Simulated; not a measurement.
# Pt8Os4, r2SCAN: a self-consistent calculation at fixed positions

Program: an electronic-structure code (development build), plane waves with its own PAW datasets. The cell is a slab in vacuum. It was generated, and needn't be a real material.

## Input

Lengths are in Å, energies in eV and positions fractional. Keys for the starting density, mixing and convergence are left out.

```yaml
crystal:
  lattice:
    - [3.515954, 0.0, 0.0]
    - [-0.010567, 7.23659, 0.0]
    - [0.0, 0.0, 22.39755928]
  atoms:
    - { symbol: Pt, position: [0.516861, 0.360121, 0.4646937] }
    - { symbol: Pt, position: [0.482126, 0.336982, 0.61949501] }
    - { symbol: Pt, position: [0.9943, 0.666857, 0.38502268] }
    - { symbol: Pt, position: [0.98347, 0.665611, 0.54302457] }
    - { symbol: Pt, position: [0.005661, 0.990345, 0.47130648] }
    - { symbol: Pt, position: [0.006182, 0.976254, 0.61650533] }
    - { symbol: Pt, position: [0.495844, 0.989729, 0.37950564] }
    - { symbol: Pt, position: [0.486982, 0.988893, 0.54366357] }
    - { symbol: Os, position: [0.518029, 0.727866, 0.46055173] }
    - { symbol: Os, position: [0.512975, 0.720263, 0.62049436] }
    - { symbol: Os, position: [0.004912, 0.272303, 0.39203003] }
    - { symbol: Os, position: [0.929909, 0.271135, 0.54845223] }
kpoints:
  mp_grid: { grid: [5, 3, 1], shift: [0.5, 0.5, 0.0] }
magnetization:
  spin_polarized: false
scf:
  occupations: { method: fermi_dirac }
  lower_state_search: "off"
hamiltonian:
  pseudopotentials: { kind: paw }
  xc: r2scan
efield:
  axis: 3
  dipole_correction: true
  amplitude: 0.043
basis:
  ecutwfc: 500
```

## Result

- Free energy: -145868.6210 eV per cell, -12155.7184 eV per atom (its zero depends on the PAW datasets)
- Energy extrapolated to zero smearing: -145868.3560 eV per cell
- Valence electrons: 208
- k-points at the start of the run: 8
- Spin: not polarised

Electrons near each atom are the smooth valence density's integral over a sphere (radii in Å: Pt 1.40, Os 1.40). The spheres may overlap, only waves up to 11 Å⁻¹ are summed, and the values aren't ionic charges.

| Atom | Electrons |
|---|---|
| Pt 1 | 17.24 |
| Pt 2 | 17.09 |
| Pt 3 | 16.99 |
| Pt 4 | 17.31 |
| Pt 5 | 17.58 |
| Pt 6 | 17.40 |
| Pt 7 | 16.97 |
| Pt 8 | 17.88 |
| Os 9 | 15.19 |
| Os 10 | 14.90 |
| Os 11 | 14.73 |
| Os 12 | 15.20 |

Long-wave Fourier components of the smooth valence density, as its integral over the cell times exp(-iG·r), in electrons:

| h k l | d, Å | Re | Im |
|---|---|---|---|
| 0 0 1 | 22.398 | -176 | 4.30 |
| 0 0 2 | 11.199 | 97.6 | -6.19 |
| 0 0 3 | 7.466 | -13.4 | 5.06 |
| 0 1 0 | 7.237 | 21.2 | 7.22 |
| 0 1 1 | 6.886 | -17.2 | -5.61 |
| 0 1 -1 | 6.886 | -18.2 | -5.85 |
| 0 1 2 | 6.078 | 8.65 | 0.85 |
| 0 1 -2 | 6.078 | 10.1 | 3.76 |
| 0 0 4 | 5.599 | -38.4 | -2.31 |
| 0 1 3 | 5.196 | -0.47 | 4.68 |
| 0 1 -3 | 5.196 | -1.32 | -3.28 |
| 0 0 5 | 4.479 | 44.0 | 0.03 |
| 0 1 4 | 4.428 | -3.16 | -7.70 |
| 0 1 -4 | 4.428 | -3.50 | 4.88 |

This state isn't known to be the ground state.
